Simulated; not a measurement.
# NiF6Pt, PBE: a self-consistent calculation at fixed positions

Program: an electronic-structure code (development build), plane waves with its own PAW datasets. The cell is strained, with displaced atoms. It was generated, and needn't be a real material.

## Input

Lengths are in Å, energies in eV and positions fractional. Keys for the starting density, mixing and convergence are left out.

```yaml
crystal:
  lattice:
    - [4.76219, 0.000175, 0.001321]
    - [-2.380944, 4.12451, -0.002259]
    - [-2.379823, 1.373071, 4.397545]
  atoms:
    - { symbol: Ni, position: [0.505852, 0.503224, 0.499874] }
    - { symbol: F, position: [0.238169, 0.103277, 0.756715] }
    - { symbol: F, position: [0.897587, 0.387609, 0.759021] }
    - { symbol: F, position: [0.614971, 0.749315, 0.7553] }
    - { symbol: F, position: [0.761659, 0.884538, 0.246884] }
    - { symbol: F, position: [0.119555, 0.636018, 0.254703] }
    - { symbol: F, position: [0.364067, 0.243331, 0.248553] }
    - { symbol: Pt, position: [0.996967, 0.002837, 0.002026] }
kpoints:
  mp_grid: { grid: [5, 5, 4], shift: [0.0, 0.0, 0.5] }
magnetization:
  spin_polarized: false
scf:
  occupations: { method: fermi_dirac }
  lower_state_search: "off"
hamiltonian:
  pseudopotentials: { kind: paw }
  xc: pbe
basis:
  ecutwfc: 420
```

## Result

- Free energy: -23205.2654 eV per cell, -2900.6582 eV per atom (its zero depends on the PAW datasets)
- Energy extrapolated to zero smearing: -23205.1364 eV per cell
- Valence electrons: 78
- k-points at the start of the run: 50
- Spin: not polarised

Electrons near each atom are the smooth valence density's integral over a sphere (radii in Å: Ni 1.38, F 0.96, Pt 1.40). The spheres may overlap, only waves up to 11 Å⁻¹ are summed, and the values aren't ionic charges.

| Atom | Electrons |
|---|---|
| Ni 1 | 18.38 |
| F 2 | 6.81 |
| F 3 | 6.82 |
| F 4 | 6.81 |
| F 5 | 6.87 |
| F 6 | 6.84 |
| F 7 | 6.85 |
| Pt 8 | 18.81 |

Long-wave Fourier components of the smooth valence density, as its integral over the cell times exp(-iG·r), in electrons:

| h k l | d, Å | Re | Im |
|---|---|---|---|
| 0 0 1 | 4.399 | -0.91 | -0.18 |
| 0 1 0 | 3.938 | -1.03 | 1.08 |
| 1 0 0 | 3.937 | -0.38 | -0.28 |
| 1 -1 -1 | 3.935 | -0.85 | 1.64 |
| 1 -1 0 | 3.499 | 30.7 | 0.01 |
| 1 0 -1 | 3.497 | 30.2 | 0.25 |
| 0 1 1 | 3.496 | 30.2 | -1.50 |
| 0 1 -1 | 2.577 | 18.4 | -0.05 |
| 1 0 1 | 2.576 | 18.1 | -0.27 |
| 1 -1 -2 | 2.575 | 17.6 | 1.06 |
| 1 1 0 | 2.381 | 7.26 | -1.37 |
| 1 -2 -1 | 2.381 | 6.19 | -0.51 |
| 2 -1 -1 | 2.381 | 7.27 | 0.01 |
| 1 -1 1 | 2.224 | -4.27 | -0.13 |

This state isn't known to be the ground state.
